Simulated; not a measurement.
# Rh4Lu4Si4, r2SCAN: a self-consistent calculation at fixed positions

Program: an electronic-structure code (development build), plane waves with its own PAW datasets. The cell matches entry 1521567 of the Crystallography Open Database, at 1.010 times its volume per atom.

## Input

Lengths are in Å, energies in eV and positions fractional. Keys for the starting density, mixing and convergence are left out.

```yaml
crystal:
  lattice:
    - [6.713462, 0.0, 0.0]
    - [0.0, 4.159919, 0.0]
    - [0.0, 0.0, 7.389725]
  atoms:
    - { symbol: Rh, position: [0.165, 0.25, 0.564] }
    - { symbol: Rh, position: [0.335, 0.75, 0.064] }
    - { symbol: Rh, position: [0.665, 0.25, 0.936] }
    - { symbol: Rh, position: [0.835, 0.75, 0.436] }
    - { symbol: Lu, position: [0.506, 0.25, 0.308] }
    - { symbol: Lu, position: [0.994, 0.75, 0.808] }
    - { symbol: Lu, position: [0.006, 0.25, 0.192] }
    - { symbol: Lu, position: [0.494, 0.75, 0.692] }
    - { symbol: Si, position: [0.789, 0.25, 0.601] }
    - { symbol: Si, position: [0.711, 0.75, 0.101] }
    - { symbol: Si, position: [0.289, 0.25, 0.899] }
    - { symbol: Si, position: [0.211, 0.75, 0.399] }
kpoints:
  mp_grid: { grid: [3, 4, 3], shift: [0.0, 0.5, 0.5] }
magnetization:
  spin_polarized: false
scf:
  occupations: { method: cold, width: 0.1368 }
  lower_state_search: "off"
hamiltonian:
  pseudopotentials: { kind: paw }
  xc: r2scan
basis:
  ecutwfc: 500
```

## Result

- Free energy: -87205.8117 eV per cell, -7267.1510 eV per atom (its zero depends on the PAW datasets)
- Energy extrapolated to zero smearing: -87205.8131 eV per cell
- Valence electrons: 184
- k-points at the start of the run: 8
- Spin: not polarised

Electrons near each atom are the smooth valence density's integral over a sphere (radii in Å: Rh 1.40, Lu 1.40, Si 1.40). The spheres may overlap, only waves up to 11 Å⁻¹ are summed, and the values aren't ionic charges.

| Atom | Electrons |
|---|---|
| Rh 1 | 16.50 |
| Rh 2 | 16.50 |
| Rh 3 | 16.50 |
| Rh 4 | 16.50 |
| Lu 5 | 22.95 |
| Lu 6 | 22.95 |
| Lu 7 | 22.95 |
| Lu 8 | 22.95 |
| Si 9 | 3.68 |
| Si 10 | 3.68 |
| Si 11 | 3.68 |
| Si 12 | 3.68 |

Long-wave Fourier components of the smooth valence density, as its integral over the cell times exp(-iG·r), in electrons:

| h k l | d, Å | Re | Im |
|---|---|---|---|
| 1 0 1 | 4.969 | 1.68 | 0.00 |
| 1 0 -1 | 4.969 | 1.68 | 0.00 |
| 0 0 2 | 3.695 | -20.4 | 0.00 |
| 0 1 1 | 3.625 | -47.5 | 0.00 |
| 0 1 -1 | 3.625 | 47.5 | 0.00 |
| 2 0 0 | 3.357 | 45.0 | 0.00 |
| 1 0 2 | 3.237 | -25.2 | 0.00 |
| 1 0 -2 | 3.237 | 25.2 | 0.00 |
| 1 1 1 | 3.190 | 30.9 | 0.00 |
| 1 1 -1 | 3.190 | 30.9 | 0.00 |
| 1 -1 1 | 3.190 | -30.9 | 0.00 |
| 1 -1 -1 | 3.190 | -30.9 | 0.00 |
| 2 0 1 | 3.056 | 8.76 | 0.00 |
| 2 0 -1 | 3.056 | -8.76 | 0.00 |

This state isn't known to be the ground state.
